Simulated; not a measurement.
# Mo2Pb4, r2SCAN: a self-consistent calculation at fixed positions

Program: an electronic-structure code (development build), plane waves with its own PAW datasets. The cell is a known structure type with other elements put in, at an estimated volume. It was generated, and needn't be a real material.

## Input

Lengths are in Å, energies in eV and positions fractional. Keys for the starting density, mixing and convergence are left out.

```yaml
crystal:
  lattice:
    - [-3.172424, 3.172424, 2.713781]
    - [3.172424, -3.172424, 2.713781]
    - [3.172424, 3.172424, -2.713781]
  atoms:
    - { symbol: Mo, position: [0.25, 0.25, 0.0] }
    - { symbol: Mo, position: [0.75, 0.75, 0.0] }
    - { symbol: Pb, position: [0.6529, 0.1529, 0.8058] }
    - { symbol: Pb, position: [0.1529, 0.3471, 0.5] }
    - { symbol: Pb, position: [0.3471, 0.8471, 0.1942] }
    - { symbol: Pb, position: [0.8471, 0.6529, 0.5] }
kpoints:
  mp_grid: { grid: [5, 5, 4], shift: [0.5, 0.5, 0.5] }
magnetization:
  spin_polarized: false
scf:
  occupations: { method: methfessel_paxton, width: 0.0127 }
  lower_state_search: "off"
hamiltonian:
  pseudopotentials: { kind: paw }
  xc: r2scan
basis:
  ecutwfc: 500
```

## Result

- Free energy: -57613.3743 eV per cell, -9602.2291 eV per atom (its zero depends on the PAW datasets)
- Energy extrapolated to zero smearing: -57613.3743 eV per cell
- Valence electrons: 84
- k-points at the start of the run: 30
- Spin: not polarised

Electrons near each atom are the smooth valence density's integral over a sphere (radii in Å: Mo 1.40, Pb 1.40). The spheres may overlap, only waves up to 11 Å⁻¹ are summed, and the values aren't ionic charges.

| Atom | Electrons |
|---|---|
| Mo 1 | 13.05 |
| Mo 2 | 13.05 |
| Pb 3 | 12.47 |
| Pb 4 | 12.47 |
| Pb 5 | 12.47 |
| Pb 6 | 12.47 |

Long-wave Fourier components of the smooth valence density, as its integral over the cell times exp(-iG·r), in electrons:

| h k l | d, Å | Re | Im |
|---|---|---|---|
| 0 0 1 | 4.487 | 7.65 | 0.00 |
| 1 -1 0 | 4.487 | 7.66 | 0.00 |
| 1 -1 1 | 3.172 | 5.58 | 0.00 |
| 1 -1 -1 | 3.172 | 5.58 | 0.00 |
| 1 1 -1 | 2.714 | 13.1 | 0.00 |
| 2 -1 0 | 2.515 | 18.7 | 0.00 |
| 2 -1 -1 | 2.515 | -18.7 | 0.00 |
| 0 1 1 | 2.515 | 18.7 | 0.00 |
| 0 1 -2 | 2.515 | -18.8 | 0.00 |
| 1 0 1 | 2.515 | -18.7 | 0.00 |
| 1 0 -2 | 2.515 | 18.8 | 0.00 |
| 1 -2 0 | 2.515 | -18.7 | 0.00 |
| 1 -2 1 | 2.515 | 18.7 | 0.00 |
| 0 2 -1 | 2.322 | -18.4 | 0.00 |

This state isn't known to be the ground state.
